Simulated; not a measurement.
# RhSm, PBE: a self-consistent calculation at fixed positions

Program: an electronic-structure code (development build), plane waves with its own PAW datasets. The cell is strained, with displaced atoms. It was generated, and needn't be a real material.

## Input

Lengths are in Å, energies in eV and positions fractional. Keys for the starting density, mixing and convergence are left out.

```yaml
crystal:
  lattice:
    - [3.514221, -0.019361, 0.07877]
    - [-0.019361, 3.566048, 0.006391]
    - [0.07877, 0.006391, 3.461913]
  atoms:
    - { symbol: Rh, position: [0.870253, 0.054133, 0.984355] }
    - { symbol: Sm, position: [0.463293, 0.496657, 0.513522] }
kpoints:
  mp_grid: { grid: [5, 5, 5], shift: [0.5, 0.5, 0.5] }
magnetization:
  spin_polarized: false
scf:
  occupations: { method: fermi_dirac }
  lower_state_search: "off"
hamiltonian:
  pseudopotentials: { kind: paw }
  xc: pbe
basis:
  ecutwfc: 420
```

## Result

- Free energy: -14644.0910 eV per cell, -7322.0455 eV per atom (its zero depends on the PAW datasets)
- Energy extrapolated to zero smearing: -14643.7349 eV per cell
- Valence electrons: 33
- k-points at the start of the run: 63
- Spin: not polarised

Electrons near each atom are the smooth valence density's integral over a sphere (radii in Å: Rh 1.40, Sm 1.40). The spheres may overlap, only waves up to 11 Å⁻¹ are summed, and the values aren't ionic charges.

| Atom | Electrons |
|---|---|
| Rh 1 | 16.21 |
| Sm 2 | 13.85 |

Long-wave Fourier components of the smooth valence density, as its integral over the cell times exp(-iG·r), in electrons:

| h k l | d, Å | Re | Im |
|---|---|---|---|
| 0 1 0 | 3.566 | 1.43 | -4.32 |
| 1 0 0 | 3.511 | -1.44 | 6.56 |
| 0 0 1 | 3.459 | 2.12 | 2.02 |
| 1 0 1 | 2.522 | 12.6 | 8.22 |
| 1 -1 0 | 2.516 | 10.6 | 9.74 |
| 1 1 0 | 2.488 | 14.7 | 5.83 |
| 0 1 1 | 2.488 | 15.7 | -2.59 |
| 0 1 -1 | 2.478 | 15.0 | -3.04 |
| 1 0 -1 | 2.410 | 12.9 | 7.75 |
| 1 -1 1 | 2.064 | -3.19 | 5.93 |
| 1 1 1 | 2.054 | 0.53 | 2.86 |
| 1 -1 -1 | 2.007 | -1.64 | 4.31 |
| 1 1 -1 | 1.987 | 1.34 | 0.75 |
| 0 2 0 | 1.783 | 8.25 | -3.27 |

This state isn't known to be the ground state.
